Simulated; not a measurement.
# KIr4O8, PBE: a self-consistent calculation at fixed positions

Program: an electronic-structure code (development build), plane waves with its own PAW datasets. The cell is disordered. It was generated, and needn't be a real material.

## Input

Lengths are in Å, energies in eV and positions fractional. Keys for the starting density, mixing and convergence are left out.

```yaml
crystal:
  lattice:
    - [5.652562, 0.353933, 0.371629]
    - [0.145563, 5.37952, -0.818507]
    - [0.405132, 1.368571, 5.363552]
  atoms:
    - { symbol: K, position: [0.107497, 0.087319, 0.747467] }
    - { symbol: Ir, position: [0.756161, 0.912789, 0.221685] }
    - { symbol: Ir, position: [0.186424, 0.566744, 0.033418] }
    - { symbol: Ir, position: [0.575304, 0.259731, 0.891201] }
    - { symbol: Ir, position: [0.575774, 0.742002, 0.689765] }
    - { symbol: O, position: [0.491433, 0.561711, 0.258982] }
    - { symbol: O, position: [0.87455, 0.530854, 0.458535] }
    - { symbol: O, position: [0.950927, 0.603833, 0.739533] }
    - { symbol: O, position: [0.481538, 0.301585, 0.480984] }
    - { symbol: O, position: [0.359265, 0.934399, 0.172572] }
    - { symbol: O, position: [0.213652, 0.474975, 0.430116] }
    - { symbol: O, position: [0.743164, 0.576034, 0.02056] }
    - { symbol: O, position: [0.790842, 0.226365, 0.447527] }
kpoints:
  mp_grid: { grid: [3, 4, 4], shift: [0.5, 0.0, 0.5] }
magnetization:
  spin_polarized: false
scf:
  occupations: { method: fermi_dirac }
  lower_state_search: "off"
hamiltonian:
  pseudopotentials: { kind: paw }
  xc: pbe
basis:
  ecutwfc: 420
```

## Result

- Free energy: -53782.5763 eV per cell, -4137.1213 eV per atom (its zero depends on the PAW datasets)
- Energy extrapolated to zero smearing: -53782.3426 eV per cell
- Valence electrons: 125
- k-points at the start of the run: 24
- Spin: not polarised

Electrons near each atom are the smooth valence density's integral over a sphere (radii in Å: K 1.40, Ir 1.40, O 0.95). The spheres may overlap, only waves up to 11 Å⁻¹ are summed, and the values aren't ionic charges.

| Atom | Electrons |
|---|---|
| K 1 | 7.96 |
| Ir 2 | 15.58 |
| Ir 3 | 15.56 |
| Ir 4 | 15.58 |
| Ir 5 | 15.60 |
| O 6 | 5.40 |
| O 7 | 5.39 |
| O 8 | 5.45 |
| O 9 | 5.37 |
| O 10 | 5.32 |
| O 11 | 5.41 |
| O 12 | 5.48 |
| O 13 | 5.39 |

Long-wave Fourier components of the smooth valence density, as its integral over the cell times exp(-iG·r), in electrons:

| h k l | d, Å | Re | Im |
|---|---|---|---|
| 1 0 0 | 5.599 | -16.5 | 15.2 |
| 0 0 1 | 5.464 | 8.67 | 0.94 |
| 0 1 0 | 5.405 | -16.7 | 8.99 |
| 1 0 1 | 4.228 | -1.56 | -9.37 |
| 0 1 1 | 4.028 | 4.33 | 0.55 |
| 1 1 0 | 4.020 | -5.88 | 13.4 |
| 1 -1 0 | 3.769 | -0.76 | 6.63 |
| 0 1 -1 | 3.681 | -6.28 | 7.18 |
| 1 0 -1 | 3.655 | -2.70 | -4.14 |
| 1 1 1 | 3.539 | 17.6 | 11.8 |
| 1 -1 1 | 3.154 | 5.71 | -2.97 |
| 1 -1 -1 | 3.054 | -18.5 | -6.87 |
| 1 1 -1 | 3.003 | -9.99 | 11.2 |
| 2 0 0 | 2.799 | -4.78 | -13.6 |

This state isn't known to be the ground state.
